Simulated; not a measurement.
# Dy4In2Ge4, r2SCAN: a self-consistent calculation at fixed positions

Program: an electronic-structure code (development build), plane waves with its own PAW datasets. The cell is strained, with displaced atoms. It was generated, and needn't be a real material.

## Input

Lengths are in Å, energies in eV and positions fractional. Keys for the starting density, mixing and convergence are left out.

```yaml
crystal:
  lattice:
    - [7.39559, 0.008114, -0.05541]
    - [0.008114, 7.106949, -0.122291]
    - [-0.031664, -0.069884, 4.160819]
  atoms:
    - { symbol: Dy, position: [0.189906, 0.683315, 0.484077] }
    - { symbol: Dy, position: [0.313179, 0.180893, 0.447632] }
    - { symbol: Dy, position: [0.823345, 0.290056, 0.504918] }
    - { symbol: Dy, position: [0.666635, 0.835225, 0.557126] }
    - { symbol: In, position: [0.024735, 0.032803, 0.0173] }
    - { symbol: In, position: [0.493781, 0.487736, 0.025056] }
    - { symbol: Ge, position: [0.386513, 0.900851, 0.012135] }
    - { symbol: Ge, position: [0.132609, 0.402373, 0.988233] }
    - { symbol: Ge, position: [0.639187, 0.118998, 0.026754] }
    - { symbol: Ge, position: [0.858361, 0.63557, 0.97546] }
kpoints:
  mp_grid: { grid: [3, 3, 4], shift: [0.5, 0.0, 0.5] }
magnetization:
  spin_polarized: false
scf:
  occupations: { method: fermi_dirac }
hamiltonian:
  pseudopotentials: { kind: paw }
  xc: r2scan
basis:
  ecutwfc: 500
```

## Result

- Free energy: -70895.3941 eV per cell, -7089.5394 eV per atom (its zero depends on the PAW datasets)
- Energy extrapolated to zero smearing: -70894.8006 eV per cell
- Valence electrons: 162
- k-points at the start of the run: 18
- Spin: not polarised

Electrons near each atom are the smooth valence density's integral over a sphere (radii in Å: Dy 1.40, In 1.40, Ge 1.40). The spheres may overlap, only waves up to 11 Å⁻¹ are summed, and the values aren't ionic charges.

| Atom | Electrons |
|---|---|
| Dy 1 | 17.88 |
| Dy 2 | 17.97 |
| Dy 3 | 17.94 |
| Dy 4 | 17.97 |
| In 5 | 11.58 |
| In 6 | 11.52 |
| Ge 7 | 13.26 |
| Ge 8 | 13.20 |
| Ge 9 | 13.33 |
| Ge 10 | 13.05 |

Long-wave Fourier components of the smooth valence density, as its integral over the cell times exp(-iG·r), in electrons:

| h k l | d, Å | Re | Im |
|---|---|---|---|
| 1 0 0 | 7.395 | -2.72 | -1.94 |
| 0 1 0 | 7.104 | 5.67 | -4.08 |
| 1 1 0 | 5.128 | -14.9 | 0.58 |
| 1 -1 0 | 5.118 | -16.0 | 7.02 |
| 0 0 1 | 4.159 | 4.61 | -3.38 |
| 2 0 0 | 3.697 | -22.8 | -2.77 |
| 1 0 -1 | 3.648 | 9.73 | -1.65 |
| 0 1 -1 | 3.643 | 6.14 | 2.25 |
| 1 0 1 | 3.602 | -11.1 | 3.78 |
| 0 2 0 | 3.552 | -14.7 | -5.29 |
| 0 1 1 | 3.537 | -11.0 | -2.13 |
| 1 1 -1 | 3.287 | -2.21 | 4.97 |
| 2 1 0 | 3.282 | 10.8 | -0.76 |
| 2 -1 0 | 3.277 | -10.4 | -1.88 |

This state isn't known to be the ground state.
